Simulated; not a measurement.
# Cu8Ba2S6, PBE: a self-consistent calculation at fixed positions

Program: an electronic-structure code (development build), plane waves with its own PAW datasets. The cell is disordered. It was generated, and needn't be a real material.

## Input

Lengths are in Å, energies in eV and positions fractional. Keys for the starting density, mixing and convergence are left out.

```yaml
crystal:
  lattice:
    - [7.428973, -0.66045, -0.183378]
    - [-1.187902, 6.522316, -0.471809]
    - [0.246108, 0.800471, 6.310761]
  atoms:
    - { symbol: Cu, position: [0.954142, 0.703672, 0.804692] }
    - { symbol: Cu, position: [0.262437, 0.811119, 0.595478] }
    - { symbol: Cu, position: [0.841465, 0.027252, 0.665038] }
    - { symbol: Cu, position: [0.55047, 0.108392, 0.484469] }
    - { symbol: Ba, position: [0.962864, 0.483457, 0.359085] }
    - { symbol: Ba, position: [0.856044, 0.962814, 0.160079] }
    - { symbol: S, position: [0.432827, 0.483208, 0.125527] }
    - { symbol: S, position: [0.221448, 0.412591, 0.859861] }
    - { symbol: S, position: [0.559783, 0.482771, 0.480667] }
    - { symbol: S, position: [0.353116, 0.14011, 0.817738] }
    - { symbol: S, position: [0.479164, 0.764993, 0.32894] }
    - { symbol: S, position: [0.622332, 0.263212, 0.133632] }
    - { symbol: Cu, position: [0.311893, 0.785571, 0.001158] }
    - { symbol: Cu, position: [0.288733, 0.110738, 0.209843] }
    - { symbol: Cu, position: [0.597091, 0.685937, 0.815967] }
    - { symbol: Cu, position: [0.718558, 0.345821, 0.770892] }
kpoints:
  mp_grid: { grid: [3, 3, 3], shift: [0.5, 0.0, 0.5] }
magnetization:
  spin_polarized: false
scf:
  occupations: { method: fermi_dirac }
  lower_state_search: "off"
hamiltonian:
  pseudopotentials: { kind: paw }
  xc: pbe
basis:
  ecutwfc: 420
```

## Result

- Free energy: -70308.7657 eV per cell, -4394.2979 eV per atom (its zero depends on the PAW datasets)
- Energy extrapolated to zero smearing: -70308.6621 eV per cell
- Valence electrons: 208
- k-points at the start of the run: 14
- Spin: not polarised

Electrons near each atom are the smooth valence density's integral over a sphere (radii in Å: Cu 1.40, Ba 1.40, S 1.32). The spheres may overlap, only waves up to 11 Å⁻¹ are summed, and the values aren't ionic charges.

| Atom | Electrons |
|---|---|
| Cu 1 | 18.37 |
| Cu 2 | 18.40 |
| Cu 3 | 18.32 |
| Cu 4 | 18.63 |
| Ba 5 | 7.42 |
| Ba 6 | 7.45 |
| S 7 | 5.55 |
| S 8 | 5.25 |
| S 9 | 5.42 |
| S 10 | 5.29 |
| S 11 | 5.49 |
| S 12 | 5.50 |
| Cu 13 | 18.48 |
| Cu 14 | 18.46 |
| Cu 15 | 18.41 |
| Cu 16 | 18.54 |

Long-wave Fourier components of the smooth valence density, as its integral over the cell times exp(-iG·r), in electrons:

| h k l | d, Å | Re | Im |
|---|---|---|---|
| 1 0 0 | 7.197 | -28.8 | 3.43 |
| 0 1 0 | 6.405 | 22.4 | 20.3 |
| 0 0 1 | 6.359 | 0.21 | 41.0 |
| 1 -1 0 | 5.568 | -27.2 | -25.5 |
| 1 0 1 | 4.803 | -32.5 | -1.75 |
| 1 0 -1 | 4.728 | 39.0 | -25.3 |
| 0 1 1 | 4.626 | -46.4 | 3.15 |
| 0 1 -1 | 4.407 | 9.01 | 29.6 |
| 1 1 0 | 4.259 | 20.8 | -3.89 |
| 1 -1 -1 | 4.253 | 20.7 | 4.62 |
| 1 -1 1 | 4.128 | 18.0 | -5.58 |
| 1 1 1 | 3.609 | -5.63 | 8.48 |
| 2 0 0 | 3.598 | -23.6 | 19.5 |
| 2 -1 0 | 3.564 | -5.96 | 17.2 |

This state isn't known to be the ground state.
